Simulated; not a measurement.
# Pt3S4Cs2, r2SCAN with spin-orbit coupling: a self-consistent calculation at fixed positions

Program: an electronic-structure code (development build), plane waves with its own PAW datasets. The cell is strained, with displaced atoms. It was generated, and needn't be a real material.

## Input

Lengths are in Å, energies in eV and positions fractional. Keys for the starting density, mixing and convergence are left out.

```yaml
crystal:
  lattice:
    - [-5.427221, 0.017603, 3.245725]
    - [5.378052, 0.014093, 3.162159]
    - [-0.026782, 6.833802, 3.237672]
  atoms:
    - { symbol: Pt, position: [0.972107, 0.027849, 0.992163] }
    - { symbol: S, position: [0.636417, 0.95963, 0.248899] }
    - { symbol: S, position: [0.261581, 0.932247, 0.743895] }
    - { symbol: S, position: [0.933473, 0.290032, 0.744821] }
    - { symbol: S, position: [0.042633, 0.695115, 0.239864] }
    - { symbol: Pt, position: [0.999157, 0.526795, 0.018853] }
    - { symbol: Pt, position: [0.498097, 0.025614, 0.019495] }
    - { symbol: Cs, position: [0.702302, 0.673817, 0.700189] }
    - { symbol: Cs, position: [0.342064, 0.376868, 0.272415] }
kpoints:
  mp_grid: { grid: [4, 4, 3], shift: [0.5, 0.5, 0.5] }
magnetization:
  noncollinear: true
  spin_orbit: true
scf:
  occupations: { method: fermi_dirac, width: 0.0623 }
hamiltonian:
  pseudopotentials: { kind: paw_fr }
  xc: r2scan
basis:
  ecutwfc: 500
```

## Result

- Free energy: -52508.3985 eV per cell, -5834.2665 eV per atom (its zero depends on the PAW datasets)
- Energy extrapolated to zero smearing: -52508.3980 eV per cell
- Valence electrons: 96
- k-points at the start of the run: 24
- Spin: spinor wavefunctions, with every site's spin moment under 0.01 μB

Electrons near each atom are the smooth valence density's integral over a sphere (radii in Å: Pt 1.40, S 1.32, Cs 1.40). The spheres may overlap, only waves up to 11 Å⁻¹ are summed, and the values aren't ionic charges.

| Atom | Electrons |
|---|---|
| Pt 1 | 16.97 |
| S 2 | 5.58 |
| S 3 | 5.25 |
| S 4 | 5.33 |
| S 5 | 5.51 |
| Pt 6 | 17.05 |
| Pt 7 | 17.10 |
| Cs 8 | 6.71 |
| Cs 9 | 6.72 |

Long-wave Fourier components of the smooth valence density, as the integral over the cell of the density times exp(-iG·r), in electrons:

| h k l | d, Å | Re | Im |
|---|---|---|---|
| 0 0 1 | 6.818 | 45.2 | -3.29 |
| 1 -1 0 | 5.402 | -13.6 | 0.16 |
| 1 0 1 | 5.155 | 10.3 | 6.32 |
| 1 0 0 | 5.124 | 14.9 | 2.72 |
| 0 1 1 | 5.094 | 14.8 | -0.75 |
| 0 1 0 | 5.066 | 13.6 | 1.46 |
| 1 -1 1 | 4.235 | -14.2 | 3.37 |
| 1 -1 -1 | 4.233 | -17.8 | -3.44 |
| 1 0 2 | 3.531 | 14.0 | 3.34 |
| 0 1 2 | 3.511 | 15.2 | -3.00 |
| 1 0 -1 | 3.501 | 16.2 | -2.03 |
| 0 1 -1 | 3.483 | 13.1 | -4.19 |
| 0 0 2 | 3.409 | 16.2 | -6.76 |
| 1 1 1 | 3.204 | 5.52 | 10.0 |

This state isn't known to be the ground state.
